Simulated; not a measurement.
# Ge2Lu2Au2, a composed functional: a self-consistent calculation at fixed positions

Program: an electronic-structure code (development build), plane waves with its own PAW datasets. The cell is strained, with displaced atoms. It was generated, and needn't be a real material.

## Input

Lengths are in Å, energies in eV and positions fractional. Keys for the starting density, mixing and convergence are left out.

```yaml
crystal:
  lattice:
    - [4.32705, -0.066871, 0.157976]
    - [-2.221437, 3.663337, -0.096935]
    - [0.256724, -0.033678, 7.0526]
  atoms:
    - { symbol: Ge, position: [0.281491, 0.637376, 0.260461] }
    - { symbol: Ge, position: [0.714859, 0.357758, 0.772988] }
    - { symbol: Lu, position: [0.996718, 0.95756, 0.013517] }
    - { symbol: Lu, position: [0.990451, 0.029352, 0.50092] }
    - { symbol: Au, position: [0.283286, 0.584298, 0.701349] }
    - { symbol: Au, position: [0.644573, 0.29223, 0.188206] }
kpoints:
  mp_grid: { grid: [5, 5, 3], shift: [0.0, 0.0, 0.0] }
magnetization:
  spin_polarized: false
scf:
  occupations: { method: fermi_dirac }
  lower_state_search: "off"
hamiltonian:
  pseudopotentials: { kind: paw }
  xc:
    exchange: { pbe: { weight: 1.0, kappa: 0.566, mu: 0.2323 } }
    correlation: lyp
basis:
  ecutwfc: 420
```

## Result

- Free energy: -64334.4796 eV per cell, -10722.4133 eV per atom (its zero depends on the PAW datasets)
- Energy extrapolated to zero smearing: -64334.4602 eV per cell
- Valence electrons: 116
- k-points at the start of the run: 38
- Spin: not polarised

Electrons near each atom are the smooth valence density's integral over a sphere (radii in Å: Ge 1.40, Lu 1.40, Au 1.40). The spheres may overlap, only waves up to 11 Å⁻¹ are summed, and the values aren't ionic charges.

| Atom | Electrons |
|---|---|
| Ge 1 | 13.41 |
| Ge 2 | 13.65 |
| Lu 3 | 23.12 |
| Lu 4 | 23.11 |
| Au 5 | 18.40 |
| Au 6 | 18.28 |

Long-wave Fourier components of the smooth valence density, as the integral over the cell of the density times exp(-iG·r), in electrons:

| h k l | d, Å | Re | Im |
|---|---|---|---|
| 0 0 1 | 7.038 | 2.27 | -1.43 |
| 1 -1 0 | 3.761 | 11.2 | 2.08 |
| 1 0 0 | 3.661 | 22.4 | -1.12 |
| 0 1 0 | 3.628 | 8.01 | -4.96 |
| 0 0 2 | 3.519 | -3.72 | -15.9 |
| 1 -1 1 | 3.414 | -7.80 | -16.5 |
| 1 0 1 | 3.327 | -1.23 | 12.1 |
| 0 1 -1 | 3.236 | 2.35 | 8.20 |
| 1 -1 -1 | 3.228 | 2.90 | -19.6 |
| 0 1 1 | 3.215 | -0.01 | -8.34 |
| 1 0 -1 | 3.174 | -3.22 | 5.75 |
| 1 -1 2 | 2.661 | 49.1 | -1.30 |
| 1 0 2 | 2.613 | 39.6 | 5.94 |
| 0 1 -2 | 2.536 | 51.5 | 2.25 |

This state isn't known to be the ground state.
